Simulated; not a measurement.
# Bi2O4Br2Sr2, HSE06: a self-consistent calculation at fixed positions

Program: an electronic-structure code (development build), plane waves with its own PAW datasets. The cell is strained, with displaced atoms. It was generated, and needn't be a real material.

## Input

Lengths are in Å, energies in eV and positions fractional. Keys for the starting density, mixing and convergence are left out.

```yaml
crystal:
  lattice:
    - [5.949946, -0.00977, -0.092952]
    - [2.985835, -6.200104, -0.116177]
    - [0.090992, -0.061371, -5.469101]
  atoms:
    - { symbol: Bi, position: [0.056586, 0.842182, 0.76724] }
    - { symbol: Bi, position: [0.900293, 0.153114, 0.239849] }
    - { symbol: O, position: [0.254401, 0.982345, 0.01479] }
    - { symbol: O, position: [0.758398, 0.98962, 0.498372] }
    - { symbol: O, position: [0.779877, 0.980514, 0.952464] }
    - { symbol: O, position: [0.261456, 0.001712, 0.501739] }
    - { symbol: Br, position: [0.745135, 0.523383, 0.771695] }
    - { symbol: Br, position: [0.266406, 0.502665, 0.25042] }
    - { symbol: Sr, position: [0.38647, 0.207407, 0.748202] }
    - { symbol: Sr, position: [0.630099, 0.774129, 0.265949] }
kpoints:
  mp_grid: { grid: [2, 2, 2], shift: [0, 0, 0] }
magnetization:
  spin_polarized: false
scf:
  occupations: { method: fermi_dirac }
hamiltonian:
  pseudopotentials: { kind: paw }
  xc: hse06
basis:
  ecutwfc: 420
```

## Result

The hybrid ran on the mesh above. Its free energy and density were then corrected to a 4×3×4 mesh, by adding the change that a PBE run showed between the two meshes.

- Free energy: -39739.9962 eV per cell, -3973.9996 eV per atom (its zero depends on the PAW datasets)
- Valence electrons: 88
- k-points at the start of the run: 8
- Spin: not polarised

Electrons near each atom are the smooth valence density's integral over a sphere (radii in Å: Bi 1.40, O 0.95, Br 1.40, Sr 1.40). The spheres may overlap, only waves up to 11 Å⁻¹ are summed, and the values aren't ionic charges.

| Atom | Electrons |
|---|---|
| Bi 1 | 13.25 |
| Bi 2 | 12.69 |
| O 3 | 5.67 |
| O 4 | 5.75 |
| O 5 | 5.92 |
| O 6 | 5.64 |
| Br 7 | 6.14 |
| Br 8 | 6.13 |
| Sr 9 | 8.11 |
| Sr 10 | 8.10 |

Long-wave Fourier components of the smooth valence density, as the integral over the cell of the density times exp(-iG·r), in electrons:

| h k l | d, Å | Re | Im |
|---|---|---|---|
| 0 1 0 | 6.194 | 28.6 | 3.05 |
| 0 0 1 | 5.466 | 1.57 | 1.13 |
| 1 1 0 | 5.368 | 8.49 | 2.91 |
| 1 0 0 | 5.356 | 9.78 | 3.03 |
| 0 1 1 | 4.145 | -5.47 | 2.39 |
| 0 1 -1 | 4.054 | 5.17 | -0.74 |
| 1 1 1 | 3.906 | -6.15 | -2.47 |
| 1 0 1 | 3.863 | 10.0 | 1.30 |
| 1 0 -1 | 3.789 | -4.43 | -1.43 |
| 1 1 -1 | 3.758 | 12.3 | 2.18 |
| 1 2 0 | 3.397 | 5.92 | 0.53 |
| 1 -1 0 | 3.388 | 9.09 | -0.66 |
| 0 2 0 | 3.097 | 9.24 | 0.42 |
| 2 1 0 | 2.974 | 11.6 | 4.79 |

This state isn't known to be the ground state.
